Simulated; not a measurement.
# Pb4O2MnFI2, PBE: a self-consistent calculation at fixed positions

Program: an electronic-structure code (development build), plane waves with its own PAW datasets. The cell is a crystal's, with a point defect. It was generated, and needn't be a real material.

## Input

Lengths are in Å, energies in eV and positions fractional. Keys for the starting density, mixing and convergence are left out.

```yaml
crystal:
  lattice:
    - [-6.187866, 0.038712, 0.010215]
    - [0.038712, -5.98549, -0.002349]
    - [-0.030553, 2.99532, 6.72996]
  atoms:
    - { symbol: Pb, position: [0.768544, 0.864028, 0.282815] }
    - { symbol: Pb, position: [0.234459, 0.415085, 0.293512] }
    - { symbol: Pb, position: [0.811434, 0.591647, 0.695628] }
    - { symbol: Pb, position: [0.218091, 0.128511, 0.719136] }
    - { symbol: O, position: [0.983547, 0.255199, 0.501238] }
    - { symbol: O, position: [0.007566, 0.758452, 0.490043] }
    - { symbol: Mn, position: [0.522219, 0.224478, 0.498385] }
    - { symbol: F, position: [0.516851, 0.7736, 0.529535] }
    - { symbol: I, position: [0.778512, 0.285796, 0.022329] }
    - { symbol: I, position: [0.249862, 0.734792, 0.002344] }
kpoints:
  mp_grid: { grid: [3, 4, 3], shift: [0.5, 0.0, 0.0] }
magnetization:
  spin_polarized: true
  magnetic_field: -11.05
scf:
  occupations: { method: fermi_dirac }
hamiltonian:
  pseudopotentials: { kind: paw }
  xc: pbe
total_charge: 1
basis:
  ecutwfc: 420
```

## Result

- Free energy: -68500.4030 eV per cell, -6850.0403 eV per atom (its zero depends on the PAW datasets)
- Energy extrapolated to zero smearing: -68500.3384 eV per cell
- Valence electrons: 123
- k-points at the start of the run: 19
- Spin: collinear
- Total spin moment of the cell: about -4.9 μB

Electrons near each atom are the smooth valence density's integral over a sphere (radii in Å: Pb 1.40, O 0.95, Mn 1.40, F 0.96, I 1.40). The spheres may overlap, only waves up to 11 Å⁻¹ are summed, and the values aren't ionic charges. The spin moments are the program's own, from other spheres that don't overlap.

| Atom | Electrons | Spin moment, μB |
|---|---|---|
| Pb 1 | 11.84 | -0.01 |
| Pb 2 | 11.78 | -0.01 |
| Pb 3 | 11.91 | -0.01 |
| Pb 4 | 11.83 | -0.01 |
| O 5 | 5.51 | -0.06 |
| O 6 | 5.50 | -0.07 |
| Mn 7 | 13.99 | -4.06 |
| F 8 | 6.62 | -0.03 |
| I 9 | 15.03 | -0.06 |
| I 10 | 15.02 | -0.07 |

Long-wave Fourier components of the smooth valence density, as its integral over the cell times exp(-iG·r), in electrons:

| h k l | d, Å | Re | Im |
|---|---|---|---|
| 0 0 1 | 6.729 | -13.7 | -1.72 |
| 1 0 0 | 6.188 | 3.24 | 2.01 |
| 0 1 -1 | 5.470 | -7.18 | 4.91 |
| 0 1 0 | 5.467 | -5.26 | -5.36 |
| 1 0 1 | 4.562 | 10.5 | -1.79 |
| 1 0 -1 | 4.547 | 5.41 | -5.37 |
| 1 -1 1 | 4.125 | 0.49 | 6.74 |
| 1 -1 0 | 4.118 | -7.65 | -5.13 |
| 1 1 0 | 4.076 | -2.29 | 3.66 |
| 1 1 -1 | 4.072 | 3.13 | -6.74 |
| 0 1 -2 | 3.591 | 1.22 | -6.45 |
| 0 1 1 | 3.588 | -2.79 | 6.42 |
| 0 0 2 | 3.364 | 18.9 | -5.48 |
| 1 -1 2 | 3.120 | -49.1 | -0.53 |

This state isn't known to be the ground state.
